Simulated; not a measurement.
# V2Ca6N6, PBEsol +U: a self-consistent calculation at fixed positions

Program: an electronic-structure code (development build), plane waves with its own PAW datasets. The cell is strained, with displaced atoms. It was generated, and needn't be a real material.

## Input

Lengths are in Å, energies in eV and positions fractional. Keys for the starting density, mixing and convergence are left out.

```yaml
crystal:
  lattice:
    - [6.681288, -0.092224, -0.034921]
    - [-0.069528, 5.112498, -0.066256]
    - [1.254879, -0.104067, 6.584037]
  atoms:
    - { symbol: V, position: [0.807105, 0.24244, 0.305776], spin: 2.0 }
    - { symbol: V, position: [0.202073, 0.774341, 0.680181], spin: -2.0 }
    - { symbol: Ca, position: [0.38462, 0.263166, 0.887556] }
    - { symbol: Ca, position: [0.629069, 0.727122, 0.106815] }
    - { symbol: Ca, position: [0.92682, 0.278725, 0.816998] }
    - { symbol: Ca, position: [0.08242, 0.792757, 0.149303] }
    - { symbol: Ca, position: [0.349219, 0.24023, 0.40684] }
    - { symbol: Ca, position: [0.688556, 0.766788, 0.609199] }
    - { symbol: "N", position: [0.626881, 0.276027, 0.157309] }
    - { symbol: "N", position: [0.365662, 0.725474, 0.864728] }
    - { symbol: "N", position: [0.313038, 0.704918, 0.418394] }
    - { symbol: "N", position: [0.658567, 0.248027, 0.554354] }
    - { symbol: "N", position: [0.955894, 0.786562, 0.820535] }
    - { symbol: "N", position: [0.081186, 0.237406, 0.181902] }
kpoints:
  mp_grid: { grid: [3, 4, 3], shift: [0.5, 0.0, 0.5] }
magnetization:
  spin_polarized: true
scf:
  occupations: { method: fermi_dirac }
  lower_state_search: "off"
hamiltonian:
  pseudopotentials: { kind: paw }
  xc: pbesol
  hubbard:
    projectors: atomic
    sites:
      - { l: d, u: 4.88, j: 0.91, site: 0 }
      - { l: d, u: 4.88, j: 0.91, site: 1 }
basis:
  ecutwfc: 420
```

## Result

- Free energy: -18809.1260 eV per cell, -1343.5090 eV per atom (its zero depends on the PAW datasets)
- Energy extrapolated to zero smearing: -18809.1257 eV per cell
- Valence electrons: 116
- k-points at the start of the run: 19
- Spin: collinear, with every site's spin moment under 0.01 μB

Electrons near each atom are the smooth valence density's integral over a sphere (radii in Å: V 1.40, Ca 1.40, N 1.02). The spheres may overlap, only waves up to 11 Å⁻¹ are summed, and the values aren't ionic charges.

| Atom | Electrons |
|---|---|
| V 1 | 13.70 |
| V 2 | 13.65 |
| Ca 3 | 8.57 |
| Ca 4 | 8.56 |
| Ca 5 | 8.50 |
| Ca 6 | 8.65 |
| Ca 7 | 8.69 |
| Ca 8 | 8.54 |
| N 9 | 4.97 |
| N 10 | 4.85 |
| N 11 | 4.79 |
| N 12 | 4.85 |
| N 13 | 4.92 |
| N 14 | 4.79 |

Long-wave Fourier components of the smooth valence density, as its integral over the cell times exp(-iG·r), in electrons:

| h k l | d, Å | Re | Im |
|---|---|---|---|
| 0 0 1 | 6.589 | 0.15 | 0.16 |
| 1 0 0 | 6.569 | -0.07 | -0.84 |
| 1 0 1 | 5.142 | 15.7 | 0.58 |
| 0 1 0 | 5.110 | 1.15 | -0.62 |
| 1 0 -1 | 4.279 | -4.65 | -1.59 |
| 0 1 -1 | 4.090 | 15.1 | 1.88 |
| 1 -1 0 | 4.077 | -9.22 | -3.45 |
| 1 1 0 | 3.991 | 17.7 | 0.99 |
| 0 1 1 | 3.987 | -18.2 | 1.97 |
| 1 -1 1 | 3.695 | 9.41 | -1.59 |
| 1 1 1 | 3.558 | -5.73 | -5.30 |
| 0 0 2 | 3.294 | -14.4 | -1.46 |
| 1 1 -1 | 3.285 | -1.11 | 0.08 |
| 2 0 0 | 3.284 | -12.6 | -0.12 |

This state isn't known to be the ground state.
